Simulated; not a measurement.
# FeF6H2, PBE +U: a self-consistent calculation at fixed positions

Program: an electronic-structure code (development build), plane waves with its own PAW datasets. The cell is a known structure type with other elements put in, at an estimated volume. It was generated, and needn't be a real material.

## Input

Lengths are in Å, energies in eV and positions fractional. Keys for the starting density, mixing and convergence are left out.

```yaml
crystal:
  lattice:
    - [2.567263, 4.446628, 0.0]
    - [-2.567263, 4.446628, 0.0]
    - [0.0, 0.0, 4.013101]
  atoms:
    - { symbol: Fe, position: [0.0, 0.0, 0.0] }
    - { symbol: F, position: [0.16, 0.68, 0.198] }
    - { symbol: F, position: [0.16, 0.16, 0.198] }
    - { symbol: F, position: [0.68, 0.16, 0.198] }
    - { symbol: F, position: [0.84, 0.32, 0.802] }
    - { symbol: F, position: [0.32, 0.84, 0.802] }
    - { symbol: F, position: [0.84, 0.84, 0.802] }
    - { symbol: H, position: [0.3333, 0.3334, 0.692] }
    - { symbol: H, position: [0.6667, 0.6666, 0.308] }
kpoints:
  mp_grid: { grid: [4, 4, 5], shift: [0.0, 0.0, 0.5] }
magnetization:
  spin_polarized: true
scf:
  occupations: { method: fermi_dirac }
hamiltonian:
  pseudopotentials: { kind: paw }
  xc: pbe
  hubbard:
    projectors: all-electron-ortho-atomic
    sites: [{ species: Fe, l: d, u_eff: 5.58 }]
    double_counting: amf
basis:
  ecutwfc: 420
```

## Result

- Free energy: -9351.0883 eV per cell, -1039.0098 eV per atom (its zero depends on the PAW datasets)
- Energy extrapolated to zero smearing: -9351.0420 eV per cell
- Valence electrons: 60
- k-points at the start of the run: 27
- Spin: collinear
- Total spin moment of the cell: about 0.0 μB

Electrons near each atom are the smooth valence density's integral over a sphere (radii in Å: Fe 1.40, F 0.96, H 0.66). The spheres may overlap, only waves up to 11 Å⁻¹ are summed, and the values aren't ionic charges. The spin moments are the program's own, from other spheres that don't overlap.

| Atom | Electrons | Spin moment, μB |
|---|---|---|
| Fe 1 | 21.70 | 0.50 |
| F 2 | 6.79 | 0.07 |
| F 3 | 6.79 | 0.07 |
| F 4 | 6.79 | 0.07 |
| F 5 | 6.79 | 0.07 |
| F 6 | 6.79 | 0.07 |
| F 7 | 6.79 | 0.07 |
| H 8 | 0.31 | -0.46 |
| H 9 | 0.31 | -0.46 |

Eigenvalues of the Hubbard occupation matrices (spin up; spin down):

- Fe 1 3d: 0.26 0.45 0.45 0.99 0.99; 0.35 0.35 0.47 0.47 0.98

Long-wave Fourier components of the smooth valence density, as its integral over the cell times exp(-iG·r), in electrons:

| h k l | d, Å | Re | Im |
|---|---|---|---|
| 0 1 0 | 4.447 | 20.5 | 0.00 |
| 1 0 0 | 4.447 | 20.5 | 0.00 |
| 1 1 0 | 4.447 | 20.5 | 0.00 |
| 0 0 1 | 4.013 | 23.9 | 0.00 |
| 0 1 1 | 2.979 | 5.96 | 0.00 |
| 0 1 -1 | 2.979 | 20.7 | 0.00 |
| 1 0 1 | 2.979 | 5.96 | 0.00 |
| 1 0 -1 | 2.979 | 20.7 | 0.00 |
| 1 1 1 | 2.979 | 20.7 | 0.00 |
| 1 1 -1 | 2.979 | 5.96 | 0.00 |
| 1 2 0 | 2.567 | 0.89 | 0.00 |
| 1 -1 0 | 2.567 | 0.89 | 0.00 |
| 2 1 0 | 2.567 | 0.89 | 0.00 |
| 0 2 0 | 2.223 | -4.34 | 0.00 |

This state isn't known to be the ground state.
